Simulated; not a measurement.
# Cl6FeBr, r2SCAN: a self-consistent calculation at fixed positions

Program: an electronic-structure code (development build), plane waves with its own PAW datasets. The cell is a known structure type with other elements put in, then strained and with its atoms displaced. It was generated, and needn't be a real material.

## Input

Lengths are in Å, energies in eV and positions fractional. Keys for the starting density, mixing and convergence are left out.

```yaml
crystal:
  lattice:
    - [5.865384, -0.052101, 0.100766]
    - [-0.715843, 5.542108, 0.096555]
    - [-0.558169, -0.593861, 5.763185]
  atoms:
    - { symbol: Cl, position: [0.049603, 0.784962, 0.682532] }
    - { symbol: Cl, position: [0.703119, 0.08386, 0.806968] }
    - { symbol: Cl, position: [0.803865, 0.711763, 0.101041] }
    - { symbol: Cl, position: [0.93655, 0.203879, 0.307598] }
    - { symbol: Cl, position: [0.294351, 0.89106, 0.200437] }
    - { symbol: Cl, position: [0.177332, 0.271032, 0.911381] }
    - { symbol: Fe, position: [0.484787, 0.504172, 0.503581] }
    - { symbol: Br, position: [0.99176, 0.005776, 0.024065] }
kpoints:
  mp_grid: { grid: [3, 3, 3], shift: [0.5, 0.5, 0.5] }
magnetization:
  spin_polarized: false
scf:
  occupations: { method: fermi_dirac }
  lower_state_search: "off"
hamiltonian:
  pseudopotentials: { kind: paw }
  xc: r2scan
total_charge: -1
basis:
  ecutwfc: 500
```

## Result

- Free energy: -13761.9740 eV per cell, -1720.2467 eV per atom (its zero depends on the PAW datasets)
- Energy extrapolated to zero smearing: -13761.8284 eV per cell
- Valence electrons: 66
- k-points at the start of the run: 14
- Spin: not polarised

Electrons near each atom are the smooth valence density's integral over a sphere (radii in Å: Cl 1.28, Fe 1.40, Br 1.40). The spheres may overlap, only waves up to 11 Å⁻¹ are summed, and the values aren't ionic charges.

| Atom | Electrons |
|---|---|
| Cl 1 | 6.30 |
| Cl 2 | 6.40 |
| Cl 3 | 6.62 |
| Cl 4 | 6.50 |
| Cl 5 | 6.37 |
| Cl 6 | 6.68 |
| Fe 7 | 14.81 |
| Br 8 | 8.10 |

Long-wave Fourier components of the smooth valence density, as its integral over the cell times exp(-iG·r), in electrons:

| h k l | d, Å | Re | Im |
|---|---|---|---|
| 1 0 0 | 5.788 | 3.02 | -0.43 |
| 0 0 1 | 5.783 | -0.18 | -0.96 |
| 0 1 0 | 5.517 | 1.08 | 1.08 |
| 1 -1 0 | 4.314 | 16.8 | 2.42 |
| 1 0 -1 | 4.286 | 16.6 | 2.29 |
| 0 1 -1 | 4.169 | 15.4 | -0.54 |
| 1 0 1 | 3.921 | 14.6 | 0.96 |
| 0 1 1 | 3.835 | 18.3 | -1.47 |
| 1 1 0 | 3.736 | 15.4 | 0.68 |
| 1 -1 -1 | 3.459 | -5.36 | -0.51 |
| 1 -1 1 | 3.456 | -4.93 | -0.53 |
| 1 1 -1 | 3.315 | -4.24 | -0.74 |
| 1 1 1 | 2.987 | -25.9 | -2.31 |
| 2 0 0 | 2.894 | 8.22 | 2.16 |

This state isn't known to be the ground state.
